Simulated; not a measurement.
# P4Sr4Li4, a composed functional: a self-consistent calculation at fixed positions

Program: an electronic-structure code (development build), plane waves with its own PAW datasets. The cell is a known structure type with other elements put in, then strained and with its atoms displaced. It was generated, and needn't be a real material. It carries a charge of +2 e.

## Input

Lengths are in Å, energies in eV and positions fractional. Keys for the starting density, mixing and convergence are left out.

```yaml
crystal:
  lattice:
    - [7.312355, 0.097021, 0.064117]
    - [0.057303, 4.186581, 0.005851]
    - [0.067426, 0.010417, 7.733599]
  atoms:
    - { symbol: P, position: [0.269404, 0.250323, 0.402614] }
    - { symbol: P, position: [0.22972, 0.751845, 0.906567] }
    - { symbol: P, position: [0.773627, 0.250799, 0.09487] }
    - { symbol: P, position: [0.723432, 0.752008, 0.591352] }
    - { symbol: Sr, position: [0.010298, 0.253122, 0.703701] }
    - { symbol: Sr, position: [0.488433, 0.74878, 0.210754] }
    - { symbol: Sr, position: [0.506129, 0.25164, 0.789284] }
    - { symbol: Sr, position: [0.990386, 0.748509, 0.296801] }
    - { symbol: Li, position: [0.153181, 0.244663, 0.081778] }
    - { symbol: Li, position: [0.34283, 0.755579, 0.567907] }
    - { symbol: Li, position: [0.657152, 0.256405, 0.427755] }
    - { symbol: Li, position: [0.848953, 0.742539, 0.92403] }
kpoints:
  mp_grid: { grid: [3, 4, 3], shift: [0.5, 0.5, 0.0] }
magnetization:
  spin_polarized: false
scf:
  occupations: { method: fermi_dirac }
  lower_state_search: "off"
hamiltonian:
  pseudopotentials: { kind: paw }
  xc: { exchange: { pbe: 0.49, slater: 0.51 }, correlation: pbesol }
total_charge: 2
basis:
  ecutwfc: 420
```

## Result

- Free energy: -17688.9740 eV per cell, -1474.0812 eV per atom (its zero depends on the PAW datasets)
- Energy extrapolated to zero smearing: -17688.8594 eV per cell
- Valence electrons: 70
- k-points at the start of the run: 18
- Spin: not polarised

Electrons near each atom are the smooth valence density's integral over a sphere (radii in Å: P 1.39, Sr 1.40, Li 1.40). The spheres may overlap, only waves up to 11 Å⁻¹ are summed, and the values aren't ionic charges.

| Atom | Electrons |
|---|---|
| P 1 | 4.38 |
| P 2 | 4.32 |
| P 3 | 4.31 |
| P 4 | 4.35 |
| Sr 5 | 8.06 |
| Sr 6 | 8.07 |
| Sr 7 | 8.06 |
| Sr 8 | 8.07 |
| Li 9 | 2.83 |
| Li 10 | 2.84 |
| Li 11 | 2.85 |
| Li 12 | 2.81 |

Long-wave Fourier components of the smooth valence density, as the integral over the cell of the density times exp(-iG·r), in electrons:

| h k l | d, Å | Re | Im |
|---|---|---|---|
| 0 0 1 | 7.733 | -0.90 | -0.33 |
| 1 0 0 | 7.309 | 0.07 | -0.39 |
| 1 0 1 | 5.359 | -1.29 | -0.24 |
| 1 0 -1 | 5.266 | -1.10 | 0.04 |
| 0 1 0 | 4.185 | -0.29 | 0.00 |
| 0 0 2 | 3.866 | -11.3 | 0.09 |
| 0 1 1 | 3.684 | 12.5 | -0.08 |
| 0 1 -1 | 3.677 | -12.5 | -0.01 |
| 1 1 0 | 3.675 | -0.10 | -0.42 |
| 2 0 0 | 3.655 | 9.52 | 0.23 |
| 1 -1 0 | 3.591 | -0.06 | -0.13 |
| 1 0 2 | 3.443 | 3.17 | 0.32 |
| 1 0 -2 | 3.393 | -2.28 | 0.32 |
| 1 1 1 | 3.333 | 1.64 | -0.19 |

This state isn't known to be the ground state.
